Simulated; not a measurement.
# Pr3Mg3Pt3, r2SCAN: a self-consistent calculation at fixed positions

Program: an electronic-structure code (development build), plane waves with its own PAW datasets. The cell is strained, with displaced atoms. It was generated, and needn't be a real material.

## Input

Lengths are in Å, energies in eV and positions fractional. Keys for the starting density, mixing and convergence are left out.

```yaml
crystal:
  lattice:
    - [7.450926, 0.114483, -0.001419]
    - [-3.626317, 6.378806, -0.001427]
    - [-0.000778, -0.001353, 4.171246]
  atoms:
    - { symbol: Pr, position: [0.594437, 0.996654, 0.997503] }
    - { symbol: Pr, position: [0.402758, 0.417487, 0.997162] }
    - { symbol: Pr, position: [0.993357, 0.575535, 0.999452] }
    - { symbol: Mg, position: [0.242551, 0.002021, 0.507406] }
    - { symbol: Mg, position: [0.761043, 0.766624, 0.50885] }
    - { symbol: Mg, position: [0.013079, 0.250673, 0.515333] }
    - { symbol: Pt, position: [0.008339, 0.000178, 0.986276] }
    - { symbol: Pt, position: [0.657204, 0.332722, 0.499148] }
    - { symbol: Pt, position: [0.334566, 0.661471, 0.488554] }
kpoints:
  mp_grid: { grid: [3, 3, 4], shift: [0.5, 0.0, 0.0] }
magnetization:
  spin_polarized: true
scf:
  occupations: { method: gaussian, width: 0.2526 }
hamiltonian:
  pseudopotentials: { kind: paw }
  xc: r2scan
basis:
  ecutwfc: 500
```

## Result

- Free energy: -64244.1367 eV per cell, -7138.2374 eV per atom (its zero depends on the PAW datasets)
- Energy extrapolated to zero smearing: -64243.9928 eV per cell
- Valence electrons: 123
- k-points at the start of the run: 19
- Spin: collinear
- Total spin moment of the cell: about 7.4 μB

Electrons near each atom are the smooth valence density's integral over a sphere (radii in Å: Pr 1.40, Mg 1.40, Pt 1.40). The spheres may overlap, only waves up to 11 Å⁻¹ are summed, and the values aren't ionic charges. The spin moments are the program's own, from other spheres that don't overlap.

| Atom | Electrons | Spin moment, μB |
|---|---|---|
| Pr 1 | 10.45 | 2.23 |
| Pr 2 | 10.49 | 2.17 |
| Pr 3 | 10.45 | 2.22 |
| Mg 4 | 9.09 | 0.01 |
| Mg 5 | 9.08 | 0.02 |
| Mg 6 | 9.12 | 0.01 |
| Pt 7 | 17.11 | -0.01 |
| Pt 8 | 17.04 | -0.03 |
| Pt 9 | 17.09 | -0.04 |

Long-wave Fourier components of the smooth valence density, as its integral over the cell times exp(-iG·r), in electrons:

| h k l | d, Å | Re | Im |
|---|---|---|---|
| 1 0 0 | 6.534 | 2.34 | -1.76 |
| 0 1 0 | 6.434 | 1.62 | -0.68 |
| 1 -1 0 | 6.362 | 4.42 | 1.22 |
| 0 0 1 | 4.171 | -13.8 | 2.05 |
| 1 1 0 | 3.767 | 21.2 | -0.04 |
| 2 -1 0 | 3.724 | 23.3 | -1.25 |
| 1 -2 0 | 3.668 | 23.9 | -2.52 |
| 1 0 -1 | 3.517 | 13.4 | -1.72 |
| 1 0 1 | 3.515 | 12.0 | 2.68 |
| 0 1 -1 | 3.501 | 10.5 | -1.72 |
| 0 1 1 | 3.499 | 12.7 | 2.22 |
| 1 -1 1 | 3.488 | 10.7 | 2.48 |
| 1 -1 -1 | 3.488 | 10.1 | -1.61 |
| 2 0 0 | 3.267 | 4.80 | -2.05 |

This state isn't known to be the ground state. An open f shell has many self-consistent states, and a run often ends in a higher one.
